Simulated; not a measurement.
# S4C4Pb2N4, a composed functional: a self-consistent calculation at fixed positions

Program: an electronic-structure code (development build), plane waves with its own PAW datasets. The cell matches entry 2106398 of the Crystallography Open Database, at 1.014 times its volume per atom.

## Input

Lengths are in Å, energies in eV and positions fractional. Keys for the starting density, mixing and convergence are left out.

```yaml
crystal:
  lattice:
    - [4.85367597, 3.28769853, 0.0]
    - [4.85367597, -3.28769853, 0.0]
    - [0.34291741, 0.0, -8.2855027]
  atoms:
    - { symbol: S, position: [0.23562, 0.35094, 0.8282] }
    - { symbol: S, position: [0.64906, 0.76438, 0.6718] }
    - { symbol: S, position: [0.76438, 0.64906, 0.1718] }
    - { symbol: S, position: [0.35094, 0.23562, 0.3282] }
    - { symbol: C, position: [0.51676, 0.24676, 0.89751] }
    - { symbol: C, position: [0.75324, 0.48324, 0.60249] }
    - { symbol: C, position: [0.48324, 0.75324, 0.10249] }
    - { symbol: C, position: [0.24676, 0.51676, 0.39751] }
    - { symbol: Pb, position: [0.11187, 0.88813, 0.75] }
    - { symbol: Pb, position: [0.88813, 0.11187, 0.25] }
    - { symbol: "N", position: [0.7177, 0.1675, 0.94707] }
    - { symbol: "N", position: [0.8325, 0.2823, 0.55293] }
    - { symbol: "N", position: [0.2823, 0.8325, 0.05293] }
    - { symbol: "N", position: [0.1675, 0.7177, 0.44707] }
kpoints:
  mp_grid: { grid: [4, 4, 2], shift: [0.0, 0.0, 0.0] }
magnetization:
  spin_polarized: false
scf:
  occupations: { method: fermi_dirac, width: 0.0752 }
  lower_state_search: "off"
hamiltonian:
  pseudopotentials: { kind: paw }
  xc:
    exchange: { pbe: { weight: 1.0, kappa: 0.925, mu: 0.2782 } }
    correlation: pbe
basis:
  ecutwfc: 420
```

## Result

- Free energy: -30245.2155 eV per cell, -2160.3725 eV per atom (its zero depends on the PAW datasets)
- Energy extrapolated to zero smearing: -30245.2155 eV per cell
- Valence electrons: 88
- k-points at the start of the run: 14
- Spin: not polarised

Electrons near each atom are the smooth valence density's integral over a sphere (radii in Å: S 1.32, C 1.06, Pb 1.40, N 1.02). The spheres may overlap, only waves up to 11 Å⁻¹ are summed, and the values aren't ionic charges.

| Atom | Electrons |
|---|---|
| S 1 | 5.64 |
| S 2 | 5.64 |
| S 3 | 5.64 |
| S 4 | 5.64 |
| C 5 | 4.82 |
| C 6 | 4.82 |
| C 7 | 4.82 |
| C 8 | 4.82 |
| Pb 9 | 11.74 |
| Pb 10 | 11.74 |
| N 11 | 5.31 |
| N 12 | 5.31 |
| N 13 | 5.31 |
| N 14 | 5.31 |

Long-wave Fourier components of the smooth valence density, as its integral over the cell times exp(-iG·r), in electrons:

| h k l | d, Å | Re | Im |
|---|---|---|---|
| 0 1 0 | 5.443 | 8.43 | 0.00 |
| 1 0 0 | 5.443 | 8.43 | 0.00 |
| 1 1 0 | 4.849 | 20.1 | 0.00 |
| 0 1 1 | 4.598 | 2.33 | 0.00 |
| 1 0 1 | 4.598 | -2.33 | 0.00 |
| 0 1 -1 | 4.501 | 13.1 | 0.00 |
| 1 0 -1 | 4.501 | -13.1 | 0.00 |
| 0 0 2 | 4.143 | -11.4 | 0.00 |
| 0 1 2 | 3.334 | 2.50 | 0.00 |
| 1 0 2 | 3.334 | 2.50 | 0.00 |
| 1 -1 0 | 3.288 | -3.17 | 0.00 |
| 0 1 -2 | 3.260 | -22.6 | 0.00 |
| 1 0 -2 | 3.260 | -22.6 | 0.00 |
| 1 1 2 | 3.216 | -21.5 | 0.00 |

This state isn't known to be the ground state.
